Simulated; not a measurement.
# S14C, PBE: a self-consistent calculation at fixed positions

Program: an electronic-structure code (development build), plane waves with its own PAW datasets. The cell matches entry 1539123 of the Crystallography Open Database, at 0.994 times its volume per atom.

## Input

Lengths are in Å, energies in eV and positions fractional. Keys for the starting density, mixing and convergence are left out.

```yaml
crystal:
  lattice:
    - [5.323965, 3.073796, 3.843086]
    - [-5.323965, 3.073796, 3.843086]
    - [0.0, -6.147582, 3.843086]
  atoms:
    - { symbol: S, position: [0.30717, 0.69283, 0.0] }
    - { symbol: S, position: [0.0, 0.30717, 0.69283] }
    - { symbol: S, position: [0.69283, 0.0, 0.30717] }
    - { symbol: S, position: [0.69283, 0.30717, 0.0] }
    - { symbol: S, position: [0.0, 0.69283, 0.30717] }
    - { symbol: S, position: [0.30717, 0.0, 0.69283] }
    - { symbol: S, position: [0.22734, 0.84304, 0.22734] }
    - { symbol: S, position: [0.22734, 0.22734, 0.84304] }
    - { symbol: S, position: [0.84304, 0.22734, 0.22734] }
    - { symbol: S, position: [0.77266, 0.15696, 0.77266] }
    - { symbol: S, position: [0.15696, 0.77266, 0.77266] }
    - { symbol: S, position: [0.77266, 0.77266, 0.15696] }
    - { symbol: C, position: [0.5, 0.5, 0.5] }
    - { symbol: S, position: [0.36608, 0.36608, 0.36608] }
    - { symbol: S, position: [0.63392, 0.63392, 0.63392] }
kpoints:
  mp_grid: { grid: [3, 3, 3], shift: [0.5, 0.5, 0.5] }
magnetization:
  spin_polarized: false
scf:
  occupations: { method: fermi_dirac }
  lower_state_search: "off"
hamiltonian:
  pseudopotentials: { kind: paw }
  xc: pbe
basis:
  ecutwfc: 420
```

## Result

- Free energy: -12878.2988 eV per cell, -858.5533 eV per atom (its zero depends on the PAW datasets)
- Energy extrapolated to zero smearing: -12878.2988 eV per cell
- Valence electrons: 88
- k-points at the start of the run: 6
- Spin: not polarised

Electrons near each atom are the smooth valence density's integral over a sphere (radii in Å: S 1.32, C 1.06). The spheres may overlap, only waves up to 11 Å⁻¹ are summed, and the values aren't ionic charges.

| Atom | Electrons |
|---|---|
| S 1 | 5.54 |
| S 2 | 5.54 |
| S 3 | 5.54 |
| S 4 | 5.54 |
| S 5 | 5.54 |
| S 6 | 5.54 |
| S 7 | 5.53 |
| S 8 | 5.53 |
| S 9 | 5.53 |
| S 10 | 5.53 |
| S 11 | 5.53 |
| S 12 | 5.53 |
| C 13 | 4.35 |
| S 14 | 5.72 |
| S 15 | 5.72 |

Long-wave Fourier components of the smooth valence density, as its integral over the cell times exp(-iG·r), in electrons:

| h k l | d, Å | Re | Im |
|---|---|---|---|
| 0 0 1 | 7.201 | 1.19 | 0.00 |
| 0 1 0 | 7.201 | 1.19 | 0.00 |
| 1 0 0 | 7.201 | 1.19 | 0.00 |
| 1 -1 0 | 5.324 | -5.26 | 0.00 |
| 0 1 -1 | 5.324 | -5.26 | 0.00 |
| 1 0 -1 | 5.324 | -5.26 | 0.00 |
| 1 1 0 | 4.888 | 12.1 | 0.00 |
| 0 1 1 | 4.888 | 12.1 | 0.00 |
| 1 0 1 | 4.888 | 12.1 | 0.00 |
| 1 1 -1 | 4.281 | -9.44 | 0.00 |
| 1 -1 1 | 4.281 | -9.44 | 0.00 |
| 1 -1 -1 | 4.281 | -9.44 | 0.00 |
| 1 1 1 | 3.843 | 17.8 | 0.00 |
| 0 0 2 | 3.601 | -16.3 | 0.00 |

This state isn't known to be the ground state.
